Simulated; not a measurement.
# P2Eu2Au2, PBE: a self-consistent calculation at fixed positions

Program: an electronic-structure code (development build), plane waves with its own PAW datasets. The cell is strained, with displaced atoms. It was generated, and needn't be a real material.

## Input

Lengths are in Å, energies in eV and positions fractional. Keys for the starting density, mixing and convergence are left out.

```yaml
crystal:
  lattice:
    - [4.261177, 0.037786, 0.019328]
    - [-2.097865, 3.645355, -0.001844]
    - [0.037006, 0.017288, 8.201518]
  atoms:
    - { symbol: P, position: [0.364982, 0.715054, 0.255872] }
    - { symbol: P, position: [0.712441, 0.31634, 0.761201] }
    - { symbol: Eu, position: [0.017906, 0.017699, 0.01135] }
    - { symbol: Eu, position: [0.029006, 0.004119, 0.485803] }
    - { symbol: Au, position: [0.325394, 0.653242, 0.724612] }
    - { symbol: Au, position: [0.626212, 0.337508, 0.285102] }
kpoints:
  mp_grid: { grid: [5, 5, 3], shift: [0.5, 0.5, 0.5] }
magnetization:
  spin_polarized: false
scf:
  occupations: { method: fermi_dirac }
hamiltonian:
  pseudopotentials: { kind: paw }
  xc: pbe
basis:
  ecutwfc: 420
```

## Result

- Free energy: -45334.6747 eV per cell, -7555.7791 eV per atom (its zero depends on the PAW datasets)
- Energy extrapolated to zero smearing: -45333.8201 eV per cell
- Valence electrons: 82
- k-points at the start of the run: 38
- Spin: not polarised

Electrons near each atom are the smooth valence density's integral over a sphere (radii in Å: P 1.39, Eu 1.40, Au 1.40). The spheres may overlap, only waves up to 11 Å⁻¹ are summed, and the values aren't ionic charges.

| Atom | Electrons |
|---|---|
| P 1 | 4.85 |
| P 2 | 4.72 |
| Eu 3 | 14.71 |
| Eu 4 | 14.84 |
| Au 5 | 18.07 |
| Au 6 | 18.19 |

Long-wave Fourier components of the smooth valence density, as its integral over the cell times exp(-iG·r), in electrons:

| h k l | d, Å | Re | Im |
|---|---|---|---|
| 0 0 1 | 8.201 | -6.55 | -2.27 |
| 0 0 2 | 4.101 | -8.69 | 2.71 |
| 1 0 0 | 3.712 | 4.24 | -5.23 |
| 0 1 0 | 3.664 | 5.98 | -1.80 |
| 1 -1 0 | 3.655 | 9.13 | -2.44 |
| 1 0 1 | 3.394 | 19.2 | 3.09 |
| 1 0 -1 | 3.369 | -13.0 | -1.51 |
| 0 1 1 | 3.350 | -14.3 | -3.23 |
| 1 -1 1 | 3.346 | -18.6 | -2.67 |
| 0 1 -1 | 3.340 | 19.4 | 2.41 |
| 1 -1 -1 | 3.332 | 21.9 | 7.45 |
| 1 0 2 | 2.766 | 23.9 | -2.18 |
| 1 0 -2 | 2.738 | 36.1 | 0.83 |
| 0 1 2 | 2.738 | 35.8 | -1.65 |

This state isn't known to be the ground state.
